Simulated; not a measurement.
# Pt3BPr, a composed functional: a self-consistent calculation at fixed positions

Program: an electronic-structure code (development build), plane waves with its own PAW datasets. The cell matches entry 1511302 of the Crystallography Open Database, at 0.984 times its volume per atom.

## Input

Lengths are in Å, energies in eV and positions fractional. Keys for the starting density, mixing and convergence are left out.

```yaml
crystal:
  lattice:
    - [3.973589, 0.0, 0.0]
    - [0.0, 3.973589, 0.0]
    - [0.0, 0.0, 5.033875]
  atoms:
    - { symbol: Pt, position: [0.0, 0.5, 0.5] }
    - { symbol: Pt, position: [0.5, 0.0, 0.5] }
    - { symbol: B, position: [0.5, 0.5, 0.665] }
    - { symbol: Pr, position: [0.0, 0.0, 0.0] }
    - { symbol: Pt, position: [0.5, 0.5, 0.1076] }
kpoints:
  mp_grid: { grid: [5, 5, 4], shift: [0.0, 0.0, 0.5] }
magnetization:
  spin_polarized: false
scf:
  occupations: { method: fermi_dirac, width: 0.0103 }
  lower_state_search: "off"
hamiltonian:
  pseudopotentials: { kind: paw }
  xc:
    exchange: { pbe: { weight: 1.0, kappa: 1.124, mu: 0.1756 } }
    correlation: lda
basis:
  ecutwfc: 420
```

## Result

- Free energy: -44770.2590 eV per cell, -8954.0518 eV per atom (its zero depends on the PAW datasets)
- Energy extrapolated to zero smearing: -44770.2558 eV per cell
- Valence electrons: 70
- k-points at the start of the run: 12
- Spin: not polarised

Electrons near each atom are the smooth valence density's integral over a sphere (radii in Å: Pt 1.40, B 1.15, Pr 1.40). The spheres may overlap, only waves up to 11 Å⁻¹ are summed, and the values aren't ionic charges.

| Atom | Electrons |
|---|---|
| Pt 1 | 17.26 |
| Pt 2 | 17.26 |
| B 3 | 3.16 |
| Pr 4 | 10.57 |
| Pt 5 | 17.28 |

Long-wave Fourier components of the smooth valence density, as its integral over the cell times exp(-iG·r), in electrons:

| h k l | d, Å | Re | Im |
|---|---|---|---|
| 0 0 1 | 5.034 | -9.95 | -7.33 |
| 0 1 0 | 3.974 | -7.49 | 0.00 |
| 1 0 0 | 3.974 | -7.49 | 0.00 |
| 0 1 1 | 3.119 | -2.24 | 5.75 |
| 0 1 -1 | 3.119 | -2.24 | -5.75 |
| 1 0 1 | 3.119 | -2.24 | 5.75 |
| 1 0 -1 | 3.119 | -2.24 | -5.75 |
| 1 1 0 | 2.810 | -3.90 | 0.00 |
| 1 -1 0 | 2.810 | -3.90 | 0.00 |
| 0 0 2 | 2.517 | 23.7 | -9.76 |
| 1 1 1 | 2.453 | 27.8 | -4.63 |
| 1 1 -1 | 2.453 | 27.8 | 4.63 |
| 1 -1 1 | 2.453 | 27.8 | -4.63 |
| 1 -1 -1 | 2.453 | 27.8 | 4.63 |

This state isn't known to be the ground state.
